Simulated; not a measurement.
# Eu2N2Cl2CGa3Mg3Ce3, PBE: a self-consistent calculation at fixed positions

Program: an electronic-structure code (development build), plane waves with its own PAW datasets. The cell is a stack of two films. It was generated, and needn't be a real material.

## Input

Lengths are in Å, energies in eV and positions fractional. Keys for the starting density, mixing and convergence are left out.

```yaml
crystal:
  lattice:
    - [4.431818, 0.068725, 0.02217]
    - [-0.115477, -7.28709, 0.024328]
    - [0.06, -0.039185, 12.188453]
  atoms:
    - { symbol: Eu, position: [0.405649, 0.109618, 0.285425] }
    - { symbol: Eu, position: [0.893515, 0.539403, 0.17946] }
    - { symbol: "N", position: [0.398433, 0.349346, 0.132733] }
    - { symbol: "N", position: [0.892793, 0.293905, 0.332631] }
    - { symbol: Cl, position: [0.396607, 0.697017, 0.322787] }
    - { symbol: Cl, position: [0.904275, 0.956277, 0.143313] }
    - { symbol: C, position: [0.393084, 0.271506, 0.042358] }
    - { symbol: Ga, position: [0.050597, 0.246999, 0.918013] }
    - { symbol: Ga, position: [0.547876, 0.246759, 0.529206] }
    - { symbol: Ga, position: [0.549047, 0.743475, 0.725235] }
    - { symbol: Mg, position: [0.545706, 0.371146, 0.78] }
    - { symbol: Mg, position: [0.55781, 0.873493, 0.478594] }
    - { symbol: Mg, position: [0.544925, 0.006459, 0.91701] }
    - { symbol: Ce, position: [0.058105, 0.539479, 0.580515] }
    - { symbol: Ce, position: [0.052837, 0.037756, 0.671158] }
    - { symbol: Ce, position: [0.041641, 0.670456, 0.913896] }
kpoints:
  mp_grid: { grid: [4, 3, 2], shift: [0.5, 0.0, 0.0] }
magnetization:
  spin_polarized: false
scf:
  occupations: { method: fermi_dirac }
  lower_state_search: "off"
hamiltonian:
  pseudopotentials: { kind: paw }
  xc: pbe
basis:
  ecutwfc: 420
```

## Result

- Free energy: -57550.4071 eV per cell, -3596.9004 eV per atom (its zero depends on the PAW datasets)
- Energy extrapolated to zero smearing: -57549.1197 eV per cell
- Valence electrons: 167
- k-points at the start of the run: 12
- Spin: not polarised

Electrons near each atom are the smooth valence density's integral over a sphere (radii in Å: Eu 1.40, N 1.02, Cl 1.28, C 1.06, Ga 1.40, Mg 1.40, Ce 1.40). The spheres may overlap, only waves up to 11 Å⁻¹ are summed, and the values aren't ionic charges.

| Atom | Electrons |
|---|---|
| Eu 1 | 14.69 |
| Eu 2 | 14.70 |
| N 3 | 5.24 |
| N 4 | 4.45 |
| Cl 5 | 6.25 |
| Cl 6 | 6.20 |
| C 7 | 4.29 |
| Ga 8 | 12.03 |
| Ga 9 | 11.90 |
| Ga 10 | 12.03 |
| Mg 11 | 8.92 |
| Mg 12 | 8.99 |
| Mg 13 | 8.88 |
| Ce 14 | 9.28 |
| Ce 15 | 9.30 |
| Ce 16 | 9.33 |

Long-wave Fourier components of the smooth valence density, as its integral over the cell times exp(-iG·r), in electrons:

| h k l | d, Å | Re | Im |
|---|---|---|---|
| 0 0 1 | 12.188 | 0.81 | 4.54 |
| 0 1 0 | 7.284 | 1.05 | -14.2 |
| 0 1 1 | 6.271 | -12.3 | -3.06 |
| 0 1 -1 | 6.234 | 1.38 | -4.52 |
| 0 0 2 | 6.094 | -12.2 | 0.02 |
| 0 1 2 | 4.690 | 11.6 | 4.78 |
| 0 1 -2 | 4.659 | -0.54 | -21.1 |
| 1 0 0 | 4.430 | -15.5 | 2.61 |
| 1 0 1 | 4.177 | 19.8 | -5.26 |
| 1 0 -1 | 4.150 | 22.1 | 1.13 |
| 0 0 3 | 4.063 | -10.4 | 24.6 |
| 1 -1 0 | 3.839 | -12.8 | -8.08 |
| 1 1 0 | 3.733 | -26.8 | -0.49 |
| 1 -1 1 | 3.667 | -7.69 | 10.8 |

This state isn't known to be the ground state.
